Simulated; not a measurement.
# K2NaF5Mo, HSE06: a self-consistent calculation at fixed positions

Program: an electronic-structure code (development build), plane waves with its own PAW datasets. The cell is a crystal's, with a point defect. It was generated, and needn't be a real material.

## Input

Lengths are in Å, energies in eV and positions fractional. Keys for the starting density, mixing and convergence are left out.

```yaml
crystal:
  lattice:
    - [-0.01068, 4.369796, 4.37336]
    - [4.305351, 0.021979, 4.340701]
    - [4.289067, 4.320853, 0.038262]
  atoms:
    - { symbol: K, position: [0.254619, 0.24028, 0.236574] }
    - { symbol: K, position: [0.774355, 0.736678, 0.748909] }
    - { symbol: Na, position: [0.489618, 0.495337, 0.510569] }
    - { symbol: F, position: [0.255589, 0.738477, 0.222558] }
    - { symbol: F, position: [0.263135, 0.797194, 0.723122] }
    - { symbol: F, position: [0.77067, 0.250933, 0.750293] }
    - { symbol: F, position: [0.245276, 0.221264, 0.758881] }
    - { symbol: F, position: [0.764175, 0.754002, 0.249923] }
    - { symbol: Mo, position: [0.99032, 0.020911, 0.013744] }
kpoints:
  mp_grid: { grid: [2, 2, 2], shift: [0, 0, 0] }
magnetization:
  spin_polarized: false
scf:
  occupations: { method: gaussian, width: 0.0826 }
hamiltonian:
  pseudopotentials: { kind: paw }
  xc: hse06
basis:
  ecutwfc: 420
```

## Result

The hybrid ran on the mesh above. Its free energy and density were then corrected to a 4×4×4 mesh, by adding the change that a PBE run showed between the two meshes.

- Free energy: -13567.7261 eV per cell, -1507.5251 eV per atom (its zero depends on the PAW datasets)
- Valence electrons: 76
- k-points at the start of the run: 8
- Spin: not polarised

Electrons near each atom are the smooth valence density's integral over a sphere (radii in Å: K 1.40, Na 1.40, F 0.96, Mo 1.40). The spheres may overlap, only waves up to 11 Å⁻¹ are summed, and the values aren't ionic charges.

| Atom | Electrons |
|---|---|
| K 1 | 7.81 |
| K 2 | 7.80 |
| Na 3 | 8.39 |
| F 4 | 6.75 |
| F 5 | 6.73 |
| F 6 | 6.74 |
| F 7 | 6.77 |
| F 8 | 6.73 |
| Mo 9 | 12.55 |

Long-wave Fourier components of the smooth valence density, as its integral over the cell times exp(-iG·r), in electrons:

| h k l | d, Å | Re | Im |
|---|---|---|---|
| 1 0 0 | 5.029 | 4.89 | -6.59 |
| 1 1 1 | 5.013 | 7.05 | 4.64 |
| 0 1 0 | 4.979 | 5.49 | 4.71 |
| 0 0 1 | 4.954 | 4.04 | 6.16 |
| 1 1 0 | 4.338 | 10.7 | -3.56 |
| 1 0 1 | 4.334 | 11.2 | 0.11 |
| 0 1 1 | 4.303 | 23.1 | -1.19 |
| 2 1 1 | 3.091 | 8.16 | -1.94 |
| 1 -1 0 | 3.063 | 19.0 | -0.96 |
| 1 2 1 | 3.057 | 19.4 | 1.66 |
| 1 0 -1 | 3.053 | 19.0 | 0.43 |
| 1 1 2 | 3.044 | 19.1 | -2.65 |
| 0 1 -1 | 3.041 | 7.57 | -2.70 |
| 2 0 1 | 2.628 | -1.83 | -5.07 |

This state isn't known to be the ground state.
